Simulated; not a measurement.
# Si2Os2Ho, PBEsol: a self-consistent calculation at fixed positions

Program: an electronic-structure code (development build), plane waves with its own PAW datasets. The cell matches entry 1538240 of the Crystallography Open Database, at 0.977 times its volume per atom.

## Input

Lengths are in Å, energies in eV and positions fractional. Keys for the starting density, mixing and convergence are left out.

```yaml
crystal:
  lattice:
    - [0.0, 4.093745, 0.0]
    - [4.093745, 0.0, 0.0]
    - [2.046872, 2.046872, -4.797206]
  atoms:
    - { symbol: Si, position: [0.381, 0.381, 0.238] }
    - { symbol: Si, position: [0.619, 0.619, 0.762] }
    - { symbol: Os, position: [0.75, 0.25, 0.5], spin: 2, spin_axis: [0.36532, 0.36532, -0.8562] }
    - { symbol: Os, position: [0.25, 0.75, 0.5], spin: -2, spin_axis: [0.36532, 0.36532, -0.8562] }
    - { symbol: Ho, position: [0.0, 0.0, 0.0], spin: 4, spin_axis: [0.36532, 0.36532, -0.8562] }
kpoints:
  mp_grid: { grid: [5, 5, 4], shift: [0.5, 0.5, 0.0] }
magnetization:
  noncollinear: true
  spin_orbit: false
scf:
  occupations: { method: fermi_dirac }
hamiltonian:
  pseudopotentials: { kind: paw }
  xc: pbesol
basis:
  ecutwfc: 420
```

## Result

- Free energy: -34956.3595 eV per cell, -6991.2719 eV per atom (its zero depends on the PAW datasets)
- Energy extrapolated to zero smearing: -34956.2497 eV per cell
- Valence electrons: 61
- k-points at the start of the run: 33
- Spin: spinor wavefunctions
- Total spin moment of the cell: about (1.4, 1.4, -3.2) μB

Electrons near each atom are the smooth valence density's integral over a sphere (radii in Å: Si 1.40, Os 1.40, Ho 1.40). The spheres may overlap, only waves up to 11 Å⁻¹ are summed, and the values aren't ionic charges. The spin moments are the program's own, under a smooth weight round each atom that overlaps its neighbours', so an atom can show some of a neighbour's spin and they needn't add up to the total.

| Atom | Electrons | Spin moment (x, y, z), μB |
|---|---|---|
| Si 1 | 4.22 | 0.00, 0.00, 0.00 |
| Si 2 | 4.22 | 0.00, 0.00, 0.00 |
| Os 3 | 15.17 | 0.01, 0.01, -0.02 |
| Os 4 | 15.17 | 0.01, 0.01, -0.02 |
| Ho 5 | 18.93 | 1.30, 1.30, -3.04 |

Long-wave Fourier components of the smooth valence density, as its integral over the cell times exp(-iG·r), in electrons:

| h k l | d, Å | Re | Im |
|---|---|---|---|
| 0 0 1 | 4.797 | -7.88 | 0.00 |
| 1 0 0 | 3.765 | 12.8 | 0.00 |
| 0 1 0 | 3.765 | 12.8 | 0.00 |
| 0 1 1 | 3.765 | 12.8 | 0.00 |
| 1 0 1 | 3.765 | 12.8 | 0.00 |
| 1 1 1 | 2.895 | -2.41 | 0.00 |
| 1 -1 0 | 2.895 | -2.41 | 0.00 |
| 0 1 2 | 2.520 | 12.5 | 0.00 |
| 0 1 -1 | 2.520 | 12.5 | 0.00 |
| 1 0 2 | 2.520 | 12.5 | 0.00 |
| 1 0 -1 | 2.520 | 12.5 | 0.00 |
| 1 1 0 | 2.478 | 26.1 | 0.00 |
| 1 1 2 | 2.478 | 26.1 | 0.00 |
| 1 -1 1 | 2.478 | 26.1 | 0.00 |

This state isn't known to be the ground state. An open f shell has many self-consistent states, and a run often ends in a higher one.
